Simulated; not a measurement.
# Si2SmAg2, a composed functional: a self-consistent calculation at fixed positions

Program: an electronic-structure code (development build), plane waves with its own PAW datasets. The cell is disordered. It was generated, and needn't be a real material.

## Input

Lengths are in Å, energies in eV and positions fractional. Keys for the starting density, mixing and convergence are left out.

```yaml
crystal:
  lattice:
    - [4.157925, -0.028967, 0.215949]
    - [0.819558, 4.581361, 0.529975]
    - [0.081261, 0.39474, 4.947001]
  atoms:
    - { symbol: Si, position: [0.909708, 0.593122, 0.271965] }
    - { symbol: Si, position: [0.819954, 0.80664, 0.666687] }
    - { symbol: Sm, position: [0.307697, 0.016596, 0.307982] }
    - { symbol: Ag, position: [0.367039, 0.585574, 0.926455] }
    - { symbol: Ag, position: [0.957205, 0.262426, 0.783387] }
kpoints:
  mp_grid: { grid: [5, 4, 4], shift: [0.0, 0.0, 0.5] }
magnetization:
  spin_polarized: false
scf:
  occupations: { method: fermi_dirac }
  lower_state_search: standard
hamiltonian:
  pseudopotentials: { kind: paw }
  xc: { exchange: r2scan, correlation: pbesol }
basis:
  ecutwfc: 500
```

## Result

- Free energy: -24771.2815 eV per cell, -4954.2563 eV per atom (its zero depends on the PAW datasets)
- Energy extrapolated to zero smearing: -24771.2171 eV per cell
- Valence electrons: 62
- k-points at the start of the run: 40
- Spin: not polarised

Electrons near each atom are the smooth valence density's integral over a sphere (radii in Å: Si 1.40, Sm 1.40, Ag 1.40). The spheres may overlap, only waves up to 11 Å⁻¹ are summed, and the values aren't ionic charges.

| Atom | Electrons |
|---|---|
| Si 1 | 3.51 |
| Si 2 | 3.71 |
| Sm 3 | 13.89 |
| Ag 4 | 18.37 |
| Ag 5 | 18.32 |

Long-wave Fourier components of the smooth valence density, as the integral over the cell of the density times exp(-iG·r), in electrons:

| h k l | d, Å | Re | Im |
|---|---|---|---|
| 0 0 1 | 4.867 | 11.7 | 11.1 |
| 0 1 0 | 4.533 | -4.09 | -5.33 |
| 1 0 0 | 4.098 | 3.11 | -14.6 |
| 0 1 1 | 3.673 | -5.76 | -11.2 |
| 1 1 0 | 3.324 | 8.87 | -16.8 |
| 1 0 1 | 3.190 | -12.0 | 5.19 |
| 1 0 -1 | 3.082 | 2.69 | -16.2 |
| 0 1 -1 | 3.048 | -21.7 | 15.6 |
| 1 1 1 | 2.982 | 15.8 | 14.8 |
| 1 -1 0 | 2.818 | -3.24 | 14.5 |
| 1 1 -1 | 2.556 | 8.57 | -7.33 |
| 1 -1 -1 | 2.541 | 23.4 | 14.7 |
| 0 0 2 | 2.433 | -9.15 | 17.0 |
| 1 -1 1 | 2.348 | -18.5 | 12.7 |

This state isn't known to be the ground state. Spin polarisation was switched off, and a magnetic state may lie much lower.
